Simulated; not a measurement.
# Y2Co4, PBE: a self-consistent calculation at fixed positions

Program: an electronic-structure code (development build), plane waves with its own PAW datasets. The cell is disordered. It was generated, and needn't be a real material.

## Input

Lengths are in Å, energies in eV and positions fractional. Keys for the starting density, mixing and convergence are left out.

```yaml
crystal:
  lattice:
    - [3.917822, -0.148591, 0.795112]
    - [-0.78823, 5.101808, -0.810418]
    - [0.395144, -0.001659, 5.048921]
  atoms:
    - { symbol: "Y", position: [0.227976, 0.933739, 0.47968] }
    - { symbol: "Y", position: [0.82349, 0.382086, 0.639239] }
    - { symbol: Co, position: [0.872051, 0.900633, 0.106889] }
    - { symbol: Co, position: [0.487669, 0.783863, 0.835594] }
    - { symbol: Co, position: [0.652465, 0.279944, 0.157841] }
    - { symbol: Co, position: [0.216136, 0.487702, 0.142711] }
kpoints:
  mp_grid: { grid: [5, 4, 4], shift: [0.5, 0.0, 0.0] }
magnetization:
  spin_polarized: false
scf:
  occupations: { method: fermi_dirac }
  lower_state_search: "off"
hamiltonian:
  pseudopotentials: { kind: paw }
  xc: pbe
basis:
  ecutwfc: 420
```

## Result

- Free energy: -28199.3983 eV per cell, -4699.8997 eV per atom (its zero depends on the PAW datasets)
- Energy extrapolated to zero smearing: -28199.1988 eV per cell
- Valence electrons: 90
- k-points at the start of the run: 42
- Spin: not polarised

Electrons near each atom are the smooth valence density's integral over a sphere (radii in Å: Y 1.40, Co 1.39). The spheres may overlap, only waves up to 11 Å⁻¹ are summed, and the values aren't ionic charges.

| Atom | Electrons |
|---|---|
| Y 1 | 9.27 |
| Y 2 | 9.18 |
| Co 3 | 16.69 |
| Co 4 | 16.80 |
| Co 5 | 16.91 |
| Co 6 | 16.86 |

Long-wave Fourier components of the smooth valence density, as its integral over the cell times exp(-iG·r), in electrons:

| h k l | d, Å | Re | Im |
|---|---|---|---|
| 0 1 0 | 5.070 | -1.02 | 5.49 |
| 0 0 1 | 4.838 | 24.0 | -15.7 |
| 1 0 0 | 3.785 | -5.47 | 6.16 |
| 0 1 -1 | 3.720 | 12.6 | 1.31 |
| 1 0 1 | 3.421 | -3.66 | -3.78 |
| 1 -1 0 | 3.331 | -8.94 | 10.9 |
| 0 1 1 | 3.315 | -17.0 | 9.11 |
| 1 -1 1 | 3.220 | 0.88 | 11.9 |
| 1 1 0 | 2.803 | 11.6 | 7.83 |
| 1 0 -1 | 2.676 | -5.07 | 16.1 |
| 1 1 1 | 2.562 | 33.3 | 10.9 |
| 0 2 0 | 2.535 | -2.83 | 28.8 |
| 1 -1 -1 | 2.430 | 10.6 | 18.7 |
| 0 0 2 | 2.419 | -6.57 | -24.6 |

This state isn't known to be the ground state.
